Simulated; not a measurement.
# O4Hg2Al2, PBE with spin-orbit coupling: a self-consistent calculation at fixed positions

Program: an electronic-structure code (development build), plane waves with its own PAW datasets. The cell is a known structure type with other elements put in, then strained and with its atoms displaced. It was generated, and needn't be a real material.

## Input

Lengths are in Å, energies in eV and positions fractional. Keys for the starting density, mixing and convergence are left out.

```yaml
crystal:
  lattice:
    - [2.74263, 4.694194, 0.007052]
    - [-2.680541, 4.658347, -0.084312]
    - [-2.622732, 1.502502, 4.55012]
  atoms:
    - { symbol: O, position: [0.508433, 0.495073, 0.001343] }
    - { symbol: O, position: [0.000135, 0.49396, 0.000506] }
    - { symbol: O, position: [0.51083, 0.998123, 0.988147] }
    - { symbol: O, position: [0.496146, 0.011216, 0.489013] }
    - { symbol: Hg, position: [0.114297, 0.763131, 0.372469] }
    - { symbol: Hg, position: [0.872334, 0.248123, 0.631536] }
    - { symbol: Al, position: [0.391426, 0.217843, 0.14448] }
    - { symbol: Al, position: [0.611309, 0.779889, 0.861442] }
kpoints:
  mp_grid: { grid: [4, 5, 4], shift: [0.5, 0.0, 0.5] }
magnetization:
  noncollinear: true
  spin_orbit: true
scf:
  occupations: { method: fermi_dirac }
hamiltonian:
  pseudopotentials: { kind: paw_fr }
  xc: pbe
basis:
  ecutwfc: 420
```

## Result

- Free energy: -31054.2750 eV per cell, -3881.7844 eV per atom (its zero depends on the PAW datasets)
- Energy extrapolated to zero smearing: -31054.1779 eV per cell
- Valence electrons: 70
- k-points at the start of the run: 40
- Spin: spinor wavefunctions, with every site's spin moment under 0.01 μB

Electrons near each atom are the smooth valence density's integral over a sphere (radii in Å: O 0.95, Hg 1.40, Al 1.40). The spheres may overlap, only waves up to 11 Å⁻¹ are summed, and the values aren't ionic charges.

| Atom | Electrons |
|---|---|
| O 1 | 5.75 |
| O 2 | 5.74 |
| O 3 | 5.98 |
| O 4 | 5.88 |
| Hg 5 | 18.31 |
| Hg 6 | 18.30 |
| Al 7 | 5.52 |
| Al 8 | 5.81 |

Long-wave Fourier components of the smooth valence density, as its integral over the cell times exp(-iG·r), in electrons:

| h k l | d, Å | Re | Im |
|---|---|---|---|
| 0 0 1 | 4.606 | -9.38 | 0.21 |
| 1 0 0 | 4.494 | 10.1 | 1.50 |
| 1 1 0 | 4.452 | 9.99 | 0.39 |
| 0 1 1 | 4.368 | 9.38 | -0.85 |
| 0 1 0 | 3.934 | 1.86 | -0.71 |
| 1 0 -1 | 3.858 | 0.08 | 0.77 |
| 1 1 1 | 3.842 | 0.14 | -0.32 |
| 1 0 1 | 2.816 | -24.3 | -0.02 |
| 1 1 -1 | 2.801 | -24.1 | -0.64 |
| 0 1 2 | 2.727 | -23.3 | 2.24 |
| 2 1 0 | 2.718 | 23.5 | 0.63 |
| 1 -1 -1 | 2.710 | 23.2 | 2.67 |
| 1 2 1 | 2.686 | 23.0 | -0.99 |
| 0 1 -1 | 2.418 | -22.7 | 0.38 |

This state isn't known to be the ground state.
